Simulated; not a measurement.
# Eu2S8Dy2Si2, a composed functional: a self-consistent calculation at fixed positions

Program: an electronic-structure code (development build), plane waves with its own PAW datasets. The cell is a known structure type with other elements put in, at an estimated volume. It was generated, and needn't be a real material.

## Input

Lengths are in Å, energies in eV and positions fractional. Keys for the starting density, mixing and convergence are left out.

```yaml
crystal:
  lattice:
    - [6.490072, 0.0, 0.0]
    - [0.0, 6.560356, 0.0]
    - [-2.601867, 0.0, 8.236518]
  atoms:
    - { symbol: Eu, position: [0.7217, 0.25, 0.9329] }
    - { symbol: Eu, position: [0.2783, 0.75, 0.0671] }
    - { symbol: S, position: [0.0005, 0.9982, 0.2732] }
    - { symbol: S, position: [0.9995, 0.4982, 0.7268] }
    - { symbol: S, position: [0.9995, 0.0018, 0.7268] }
    - { symbol: S, position: [0.0005, 0.5018, 0.2732] }
    - { symbol: Dy, position: [0.76945, 0.25, 0.44972] }
    - { symbol: Dy, position: [0.23055, 0.75, 0.55028] }
    - { symbol: Si, position: [0.212, 0.25, 0.3124] }
    - { symbol: Si, position: [0.788, 0.75, 0.6876] }
    - { symbol: S, position: [0.4082, 0.25, 0.1634] }
    - { symbol: S, position: [0.5918, 0.75, 0.8366] }
    - { symbol: S, position: [0.3908, 0.25, 0.5621] }
    - { symbol: S, position: [0.6092, 0.75, 0.4379] }
kpoints:
  mp_grid: { grid: [3, 3, 3], shift: [0.5, 0.0, 0.5] }
magnetization:
  spin_polarized: false
scf:
  occupations: { method: fermi_dirac }
  lower_state_search: "off"
hamiltonian:
  pseudopotentials: { kind: paw }
  xc: { exchange: { rpw86: 0.29, b88: 0.71 }, correlation: pbe }
basis:
  ecutwfc: 420
```

## Result

- Free energy: -47452.8018 eV per cell, -3389.4858 eV per atom (its zero depends on the PAW datasets)
- Energy extrapolated to zero smearing: -47451.2488 eV per cell
- Valence electrons: 130
- k-points at the start of the run: 10
- Spin: not polarised

Electrons near each atom are the smooth valence density's integral over a sphere (radii in Å: Eu 1.40, S 1.32, Dy 1.40, Si 1.40). The spheres may overlap, only waves up to 11 Å⁻¹ are summed, and the values aren't ionic charges.

| Atom | Electrons |
|---|---|
| Eu 1 | 14.67 |
| Eu 2 | 14.67 |
| S 3 | 5.47 |
| S 4 | 5.47 |
| S 5 | 5.47 |
| S 6 | 5.47 |
| Dy 7 | 17.86 |
| Dy 8 | 17.86 |
| Si 9 | 4.30 |
| Si 10 | 4.30 |
| S 11 | 5.48 |
| S 12 | 5.48 |
| S 13 | 5.44 |
| S 14 | 5.44 |

Long-wave Fourier components of the smooth valence density, as its integral over the cell times exp(-iG·r), in electrons:

| h k l | d, Å | Re | Im |
|---|---|---|---|
| 0 0 1 | 8.236 | -17.3 | 0.00 |
| 1 0 0 | 6.189 | 4.51 | 0.00 |
| 1 0 -1 | 5.869 | -1.06 | 0.00 |
| 0 1 1 | 5.131 | -8.14 | 0.00 |
| 0 1 -1 | 5.131 | 8.14 | 0.00 |
| 1 1 0 | 4.502 | 42.0 | 0.00 |
| 1 -1 0 | 4.502 | -42.0 | 0.00 |
| 1 1 -1 | 4.374 | -2.86 | 0.00 |
| 1 -1 -1 | 4.374 | 2.86 | 0.00 |
| 1 0 1 | 4.357 | -13.9 | 0.00 |
| 0 0 2 | 4.118 | 24.6 | 0.00 |
| 1 0 -2 | 4.035 | 23.2 | 0.00 |
| 1 1 1 | 3.630 | -3.89 | 0.00 |
| 1 -1 1 | 3.630 | 3.89 | 0.00 |

A later search on this cell and these settings reached a state 1.8 meV per atom lower, so the state above isn't the ground state.
